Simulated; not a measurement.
# OsO2Pb2Cl4, PBE0: a self-consistent calculation at fixed positions

Program: an electronic-structure code (development build), plane waves with its own PAW datasets. The cell is a known structure type with other elements put in, at an estimated volume. It was generated, and needn't be a real material.

## Input

Lengths are in Å, energies in eV and positions fractional. Keys for the starting density, mixing and convergence are left out.

```yaml
crystal:
  lattice:
    - [-3.454577, 3.454577, 4.324398]
    - [3.454577, -3.454577, 4.324398]
    - [3.454577, 3.454577, -4.324398]
  atoms:
    - { symbol: Os, position: [0.0, 0.0, 0.0] }
    - { symbol: O, position: [0.212, 0.212, 0.0] }
    - { symbol: O, position: [0.788, 0.788, 0.0] }
    - { symbol: Pb, position: [0.75, 0.25, 0.5] }
    - { symbol: Pb, position: [0.25, 0.75, 0.5] }
    - { symbol: Cl, position: [0.23, 0.23, 0.46] }
    - { symbol: Cl, position: [0.23, 0.77, 0.0] }
    - { symbol: Cl, position: [0.77, 0.77, 0.54] }
    - { symbol: Cl, position: [0.77, 0.23, 0.0] }
kpoints:
  mp_grid: { grid: [2, 2, 2], shift: [0, 0, 0] }
magnetization:
  spin_polarized: false
scf:
  occupations: { method: fermi_dirac, width: 0.0699 }
hamiltonian:
  pseudopotentials: { kind: paw }
  xc: pbe0
basis:
  ecutwfc: 420
```

## Result

The hybrid ran on the mesh above. Its free energy and density were then corrected to a 4×4×4 mesh, by adding the change that a PBE run showed between the two meshes.

- Free energy: -40651.9457 eV per cell, -4516.8829 eV per atom (its zero depends on the PAW datasets)
- Valence electrons: 84
- k-points at the start of the run: 4
- Spin: not polarised

Electrons near each atom are the smooth valence density's integral over a sphere (radii in Å: Os 1.40, O 0.95, Pb 1.40, Cl 1.28). The spheres may overlap, only waves up to 11 Å⁻¹ are summed, and the values aren't ionic charges.

| Atom | Electrons |
|---|---|
| Os 1 | 15.90 |
| O 2 | 5.63 |
| O 3 | 5.63 |
| Pb 4 | 11.64 |
| Pb 5 | 11.64 |
| Cl 6 | 6.34 |
| Cl 7 | 6.34 |
| Cl 8 | 6.34 |
| Cl 9 | 6.34 |

Long-wave Fourier components of the smooth valence density, as its integral over the cell times exp(-iG·r), in electrons:

| h k l | d, Å | Re | Im |
|---|---|---|---|
| 0 1 0 | 5.398 | 18.4 | 0.00 |
| 0 1 -1 | 5.398 | 18.4 | 0.00 |
| 1 0 0 | 5.398 | 18.4 | 0.00 |
| 1 0 -1 | 5.398 | 18.4 | 0.00 |
| 0 0 1 | 4.886 | 3.00 | 0.00 |
| 1 -1 0 | 4.886 | 3.00 | 0.00 |
| 1 1 -1 | 4.324 | 2.82 | 0.00 |
| 1 -1 1 | 3.455 | 20.6 | 0.00 |
| 1 -1 -1 | 3.455 | 20.6 | 0.00 |
| 0 2 -1 | 3.238 | 17.3 | 0.00 |
| 1 1 0 | 3.238 | 17.3 | 0.00 |
| 1 1 -2 | 3.238 | 17.3 | 0.00 |
| 2 0 -1 | 3.238 | 17.3 | 0.00 |
| 0 1 1 | 2.910 | 9.03 | 0.00 |

This state isn't known to be the ground state.
